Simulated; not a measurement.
# SrGa2, PBE0: a self-consistent calculation at fixed positions

Program: an electronic-structure code (development build), plane waves with its own PAW datasets. The cell is a known structure type with other elements put in, then strained and with its atoms displaced. It was generated, and needn't be a real material.

## Input

Lengths are in Å, energies in eV and positions fractional. Keys for the starting density, mixing and convergence are left out.

```yaml
crystal:
  lattice:
    - [4.148117, 0.06369, 0.037292]
    - [-2.018901, 3.683775, 0.016818]
    - [0.036533, 0.040117, 4.242025]
  atoms:
    - { symbol: Sr, position: [0.981985, 0.988709, 0.020493] }
    - { symbol: Ga, position: [0.333596, 0.667493, 0.495344] }
    - { symbol: Ga, position: [0.667541, 0.346926, 0.501573] }
kpoints:
  mp_grid: { grid: [4, 3, 3], shift: [0, 0, 0] }
magnetization:
  spin_polarized: false
scf:
  occupations: { method: fermi_dirac }
hamiltonian:
  pseudopotentials: { kind: paw }
  xc: pbe0
basis:
  ecutwfc: 420
```

## Result

The hybrid ran on the mesh above. Its free energy and density were then corrected to a 5×5×4 mesh, by adding the change that a PBE run showed between the two meshes.

- Free energy: -11114.6182 eV per cell, -3704.8727 eV per atom (its zero depends on the PAW datasets)
- Valence electrons: 36
- k-points at the start of the run: 19
- Spin: not polarised

Electrons near each atom are the smooth valence density's integral over a sphere (radii in Å: Sr 1.40, Ga 1.40). The spheres may overlap, only waves up to 11 Å⁻¹ are summed, and the values aren't ionic charges.

| Atom | Electrons |
|---|---|
| Sr 1 | 8.13 |
| Ga 2 | 12.34 |
| Ga 3 | 12.34 |

Long-wave Fourier components of the smooth valence density, as its integral over the cell times exp(-iG·r), in electrons:

| h k l | d, Å | Re | Im |
|---|---|---|---|
| 0 0 1 | 4.241 | -14.9 | -1.05 |
| 0 1 0 | 3.714 | -5.10 | 0.90 |
| 1 0 0 | 3.667 | -4.41 | 0.68 |
| 1 -1 0 | 3.575 | -3.72 | -0.15 |
| 0 1 1 | 2.820 | 14.0 | -0.60 |
| 1 0 1 | 2.808 | 12.7 | -0.01 |
| 0 1 -1 | 2.769 | 13.1 | 0.32 |
| 1 -1 1 | 2.741 | 12.4 | 0.08 |
| 1 0 -1 | 2.741 | 12.9 | 0.85 |
| 1 -1 -1 | 2.726 | 11.8 | 0.93 |
| 1 1 0 | 2.154 | 17.2 | -0.21 |
| 0 0 2 | 2.120 | 17.0 | -0.38 |
| 1 -2 0 | 2.098 | 16.7 | 1.16 |
| 2 -1 0 | 2.073 | 16.6 | 0.93 |

This state isn't known to be the ground state.
